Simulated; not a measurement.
# Ce4Pd4Pb2, r2SCAN: a self-consistent calculation at fixed positions

Program: an electronic-structure code (development build), plane waves with its own PAW datasets. The cell is a slab in vacuum. It was generated, and needn't be a real material.

## Input

Lengths are in Å, energies in eV and positions fractional. Keys for the starting density, mixing and convergence are left out.

```yaml
crystal:
  lattice:
    - [7.658758, 0.0, 0.0]
    - [-0.005423, 7.575815, 0.0]
    - [0.0, 0.0, 19.34816502]
  atoms:
    - { symbol: Ce, position: [0.177939, 0.696879, 0.56068185] }
    - { symbol: Ce, position: [0.313812, 0.177156, 0.55322772] }
    - { symbol: Ce, position: [0.831755, 0.35491, 0.54995303] }
    - { symbol: Ce, position: [0.672714, 0.818021, 0.55449013] }
    - { symbol: Pd, position: [0.371027, 0.882787, 0.47338384] }
    - { symbol: Pd, position: [0.126189, 0.360732, 0.45721775] }
    - { symbol: Pd, position: [0.640674, 0.13885, 0.4629067] }
    - { symbol: Pd, position: [0.902049, 0.630641, 0.45785299] }
    - { symbol: Pb, position: [0.996546, 0.020728, 0.43931815] }
    - { symbol: Pb, position: [0.488528, 0.522867, 0.44584908] }
kpoints:
  mp_grid: { grid: [3, 3, 1], shift: [0.0, 0.0, 0.0] }
magnetization:
  spin_polarized: false
scf:
  occupations: { method: fermi_dirac }
  lower_state_search: standard
hamiltonian:
  pseudopotentials: { kind: paw }
  xc: r2scan
efield:
  axis: 3
  dipole_correction: true
basis:
  ecutwfc: 500
```

## Result

- Free energy: -78140.9139 eV per cell, -7814.0914 eV per atom (its zero depends on the PAW datasets)
- Energy extrapolated to zero smearing: -78140.3771 eV per cell
- Valence electrons: 148
- k-points at the start of the run: 5
- Spin: not polarised

Electrons near each atom are the smooth valence density's integral over a sphere (radii in Å: Ce 1.40, Pd 1.40, Pb 1.40). The spheres may overlap, only waves up to 11 Å⁻¹ are summed, and the values aren't ionic charges.

| Atom | Electrons |
|---|---|
| Ce 1 | 9.34 |
| Ce 2 | 9.35 |
| Ce 3 | 9.36 |
| Ce 4 | 9.31 |
| Pd 5 | 17.41 |
| Pd 6 | 17.33 |
| Pd 7 | 17.26 |
| Pd 8 | 17.29 |
| Pb 9 | 12.02 |
| Pb 10 | 12.01 |

Long-wave Fourier components of the smooth valence density, as its integral over the cell times exp(-iG·r), in electrons:

| h k l | d, Å | Re | Im |
|---|---|---|---|
| 0 0 1 | 19.348 | -139 | -10.6 |
| 0 0 2 | 9.674 | 114 | 21.1 |
| 1 0 0 | 7.659 | 4.02 | -2.73 |
| 0 1 0 | 7.576 | 0.19 | -0.32 |
| 1 0 1 | 7.121 | -2.44 | 0.07 |
| 1 0 -1 | 7.121 | -4.12 | 4.99 |
| 0 1 1 | 7.054 | -2.86 | 0.95 |
| 0 1 -1 | 7.054 | 2.09 | -0.10 |
| 0 0 3 | 6.449 | -80.6 | -30.6 |
| 1 0 2 | 6.005 | -0.09 | 2.35 |
| 1 0 -2 | 6.005 | 2.63 | -6.42 |
| 0 1 2 | 5.965 | 5.24 | -1.68 |
| 0 1 -2 | 5.965 | -3.33 | 0.43 |
| 1 -1 0 | 5.388 | -15.8 | 1.23 |

This state isn't known to be the ground state.
